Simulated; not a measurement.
# Pd2Sr4Ce2, PBE: a self-consistent calculation at fixed positions

Program: an electronic-structure code (development build), plane waves with its own PAW datasets. The cell is a known structure type with other elements put in, at an estimated volume. It was generated, and needn't be a real material.

## Input

Lengths are in Å, energies in eV and positions fractional. Keys for the starting density, mixing and convergence are left out.

```yaml
crystal:
  lattice:
    - [4.26200861, 0.0, 0.0]
    - [0.0, 4.26200861, 0.0]
    - [0.0, 0.0, 11.00197429]
  atoms:
    - { symbol: Pd, position: [0.75, 0.25, 0.0], spin: 1.0 }
    - { symbol: Pd, position: [0.25, 0.75, 0.0], spin: -1.0 }
    - { symbol: Sr, position: [0.25, 0.25, 0.1747] }
    - { symbol: Sr, position: [0.75, 0.75, 0.8253] }
    - { symbol: Ce, position: [0.25, 0.25, 0.7293], spin: 1.0 }
    - { symbol: Ce, position: [0.75, 0.75, 0.2707], spin: -1.0 }
    - { symbol: Sr, position: [0.75, 0.25, 0.5] }
    - { symbol: Sr, position: [0.25, 0.75, 0.5] }
kpoints:
  mp_grid: { grid: [4, 4, 2], shift: [0.5, 0.5, 0.5] }
magnetization:
  spin_polarized: true
scf:
  occupations: { method: cold, width: 0.0116 }
hamiltonian:
  pseudopotentials: { kind: paw }
  xc: pbe
basis:
  ecutwfc: 420
```

## Result

- Free energy: -41268.0000 eV per cell, -5158.5000 eV per atom (its zero depends on the PAW datasets)
- Energy extrapolated to zero smearing: -41267.9994 eV per cell
- Valence electrons: 100
- k-points at the start of the run: 4
- Spin: collinear
- Total spin moment of the cell: about 0.0 μB

Electrons near each atom are the smooth valence density's integral over a sphere (radii in Å: Pd 1.40, Sr 1.40, Ce 1.40). The spheres may overlap, only waves up to 11 Å⁻¹ are summed, and the values aren't ionic charges. The spin moments are the program's own, from other spheres that don't overlap.

| Atom | Electrons | Spin moment, μB |
|---|---|---|
| Pd 1 | 17.24 | 0.00 |
| Pd 2 | 17.24 | 0.00 |
| Sr 3 | 8.34 | -0.02 |
| Sr 4 | 8.34 | 0.02 |
| Ce 5 | 9.51 | 0.97 |
| Ce 6 | 9.51 | -0.97 |
| Sr 7 | 8.37 | 0.00 |
| Sr 8 | 8.37 | 0.00 |

Long-wave Fourier components of the smooth valence density, as its integral over the cell times exp(-iG·r), in electrons:

| h k l | d, Å | Re | Im |
|---|---|---|---|
| 0 0 1 | 11.002 | 21.8 | 0.00 |
| 0 0 2 | 5.501 | 20.9 | 0.00 |
| 0 1 1 | 3.974 | 2.29 | 0.00 |
| 0 1 -1 | 3.974 | -2.29 | 0.00 |
| 1 0 1 | 3.974 | 2.29 | 0.00 |
| 1 0 -1 | 3.974 | -2.29 | 0.00 |
| 0 0 3 | 3.667 | 8.97 | 0.00 |
| 0 1 2 | 3.369 | -11.3 | 0.00 |
| 0 1 -2 | 3.369 | 11.3 | 0.00 |
| 1 0 2 | 3.369 | -11.3 | 0.00 |
| 1 0 -2 | 3.369 | 11.3 | 0.00 |
| 1 1 0 | 3.014 | 14.2 | 0.00 |
| 1 -1 0 | 3.014 | -14.2 | 0.00 |
| 1 1 1 | 2.907 | 11.1 | 0.00 |

This state isn't known to be the ground state. An open f shell has many self-consistent states, and a run often ends in a higher one.
